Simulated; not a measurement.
# C4NH11, a composed functional: a self-consistent calculation at fixed positions

Program: an electronic-structure code (development build), plane waves with its own PAW datasets. The system is an isolated atom, molecule or cluster in a periodic box.

## Input

Lengths are in Å, energies in eV and positions fractional. Keys for the starting density, mixing and convergence are left out.

```yaml
crystal:
  lattice:
    - [14.661268, 0.0, 0.0]
    - [0.0, 13.89533, 0.0]
    - [0.0, 0.0, 14.624557]
  atoms:
    - { symbol: C, position: [0.494947263, 0.552876191, 0.493997594] }
    - { symbol: C, position: [0.513135925, 0.497861262, 0.405065231] }
    - { symbol: "N", position: [0.600031314, 0.529194784, 0.36472191] }
    - { symbol: C, position: [0.407816125, 0.5219293, 0.535964111] }
    - { symbol: C, position: [0.416458444, 0.432530224, 0.588349254] }
    - { symbol: H, position: [0.547415358, 0.546143829, 0.541567959] }
    - { symbol: H, position: [0.492045363, 0.626134172, 0.477660151] }
    - { symbol: H, position: [0.461379638, 0.497409368, 0.364903016] }
    - { symbol: H, position: [0.522498116, 0.418414112, 0.427943585] }
    - { symbol: H, position: [0.592145964, 0.599271884, 0.355223681] }
    - { symbol: H, position: [0.645665781, 0.524275855, 0.41552269] }
    - { symbol: H, position: [0.35497191, 0.508935366, 0.483195827] }
    - { symbol: H, position: [0.378072344, 0.574839259, 0.57905679] }
    - { symbol: H, position: [0.444751328, 0.373865828, 0.54195239] }
    - { symbol: H, position: [0.354334219, 0.405941252, 0.615302716] }
    - { symbol: H, position: [0.465205572, 0.44169291, 0.644776319] }
kpoints:
  mp_grid: { grid: [1, 1, 1], shift: [0.0, 0.0, 0.0] }
magnetization:
  spin_polarized: false
scf:
  occupations: { method: fixed }
  lower_state_search: "off"
hamiltonian:
  pseudopotentials: { kind: paw }
  xc: { exchange: r2scan, correlation: pbe }
basis:
  ecutwfc: 500
```

## Result

- Free energy: -1570.3577 eV per cell, -98.1474 eV per atom (its zero depends on the PAW datasets)
- Valence electrons: 32
- k-points at the start of the run: 1
- Spin: not polarised

Electrons near each atom are the smooth valence density's integral over a sphere (radii in Å: C 1.06, N 1.02, H 0.66). The spheres may overlap, only waves up to 11 Å⁻¹ are summed, and the values aren't ionic charges.

| Atom | Electrons |
|---|---|
| C 1 | 4.87 |
| C 2 | 4.82 |
| N 3 | 5.54 |
| C 4 | 4.85 |
| C 5 | 4.72 |
| H 6 | 0.96 |
| H 7 | 0.96 |
| H 8 | 1.08 |
| H 9 | 0.82 |
| H 10 | 1.04 |
| H 11 | 1.01 |
| H 12 | 0.88 |
| H 13 | 0.94 |
| H 14 | 0.84 |
| H 15 | 0.93 |
| H 16 | 0.88 |

Long-wave Fourier components of the smooth valence density, as its integral over the cell times exp(-iG·r), in electrons:

| h k l | d, Å | Re | Im |
|---|---|---|---|
| 1 0 0 | 14.661 | -27.5 | -2.29 |
| 0 0 1 | 14.625 | -26.5 | -3.45 |
| 0 1 0 | 13.895 | -29.4 | 1.08 |
| 1 0 1 | 10.354 | 28.3 | 5.98 |
| 1 0 -1 | 10.354 | 17.4 | -0.22 |
| 1 1 0 | 10.085 | 23.5 | 0.89 |
| 1 -1 0 | 10.085 | 26.9 | 2.86 |
| 0 1 1 | 10.073 | 26.5 | 2.51 |
| 0 1 -1 | 10.073 | 22.0 | -4.64 |
| 1 1 1 | 8.303 | -26.5 | -4.68 |
| 1 1 -1 | 8.303 | -12.8 | 1.70 |
| 1 -1 1 | 8.303 | -25.3 | -6.66 |
| 1 -1 -1 | 8.303 | -18.9 | -0.31 |
| 2 0 0 | 7.331 | 16.7 | 3.38 |

This state isn't known to be the ground state.
